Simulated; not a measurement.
# Mg2Na2O6Si2, r2SCAN: a self-consistent calculation at fixed positions

Program: an electronic-structure code (development build), plane waves with its own PAW datasets. The cell is a known structure type with other elements put in, at an estimated volume. It was generated, and needn't be a real material.

## Input

Lengths are in Å, energies in eV and positions fractional. Keys for the starting density, mixing and convergence are left out.

```yaml
crystal:
  lattice:
    - [5.275155, 0.0, 0.0]
    - [2.637578, -4.630337, 0.0]
    - [0.979765, 0.0, -5.734154]
  atoms:
    - { symbol: Mg, position: [0.0, 0.0, 0.0] }
    - { symbol: Mg, position: [0.0, 0.0, 0.5] }
    - { symbol: Na, position: [0.336, 0.328, 0.75] }
    - { symbol: Na, position: [0.664, 0.672, 0.25] }
    - { symbol: O, position: [0.81533, 0.82252, 0.79396] }
    - { symbol: O, position: [0.36215, 0.82252, 0.70604] }
    - { symbol: O, position: [0.18467, 0.17748, 0.20604] }
    - { symbol: O, position: [0.63785, 0.17748, 0.29396] }
    - { symbol: O, position: [0.8206, 0.3588, 0.75] }
    - { symbol: O, position: [0.1794, 0.6412, 0.25] }
    - { symbol: Si, position: [0.6698, 0.6604, 0.75] }
    - { symbol: Si, position: [0.3302, 0.3396, 0.25] }
kpoints:
  mp_grid: { grid: [4, 4, 3], shift: [0.0, 0.5, 0.5] }
magnetization:
  spin_polarized: false
scf:
  occupations: { method: fermi_dirac, width: 0.0483 }
  lower_state_search: "off"
hamiltonian:
  pseudopotentials: { kind: paw }
  xc: r2scan
basis:
  ecutwfc: 500
```

## Result

- Free energy: -11526.0568 eV per cell, -960.5047 eV per atom (its zero depends on the PAW datasets)
- Energy extrapolated to zero smearing: -11526.0543 eV per cell
- Valence electrons: 82
- k-points at the start of the run: 16
- Spin: not polarised

Electrons near each atom are the smooth valence density's integral over a sphere (radii in Å: Mg 1.40, Na 1.40, O 0.95, Si 1.40). The spheres may overlap, only waves up to 11 Å⁻¹ are summed, and the values aren't ionic charges.

| Atom | Electrons |
|---|---|
| Mg 1 | 9.14 |
| Mg 2 | 9.14 |
| Na 3 | 8.35 |
| Na 4 | 8.35 |
| O 5 | 5.98 |
| O 6 | 5.98 |
| O 7 | 5.98 |
| O 8 | 5.98 |
| O 9 | 6.04 |
| O 10 | 6.04 |
| Si 11 | 9.17 |
| Si 12 | 9.17 |

Long-wave Fourier components of the smooth valence density, as its integral over the cell times exp(-iG·r), in electrons:

| h k l | d, Å | Re | Im |
|---|---|---|---|
| 0 1 0 | 4.630 | 9.54 | 0.00 |
| 1 0 0 | 4.534 | 8.40 | 0.00 |
| 1 1 0 | 4.534 | 8.40 | 0.00 |
| 1 0 1 | 3.842 | 1.53 | 0.00 |
| 1 1 1 | 3.842 | -1.53 | 0.00 |
| 0 1 1 | 3.603 | 0.49 | 0.00 |
| 0 1 -1 | 3.603 | -0.49 | 0.00 |
| 1 0 -1 | 3.327 | 3.16 | 0.00 |
| 1 1 -1 | 3.327 | -3.16 | 0.00 |
| 0 0 2 | 2.867 | -24.9 | 0.00 |
| 1 2 0 | 2.654 | 19.3 | 0.00 |
| 1 -1 0 | 2.654 | 19.3 | 0.00 |
| 1 0 2 | 2.602 | 11.2 | 0.00 |
| 1 1 2 | 2.602 | 11.2 | 0.00 |

This state isn't known to be the ground state.
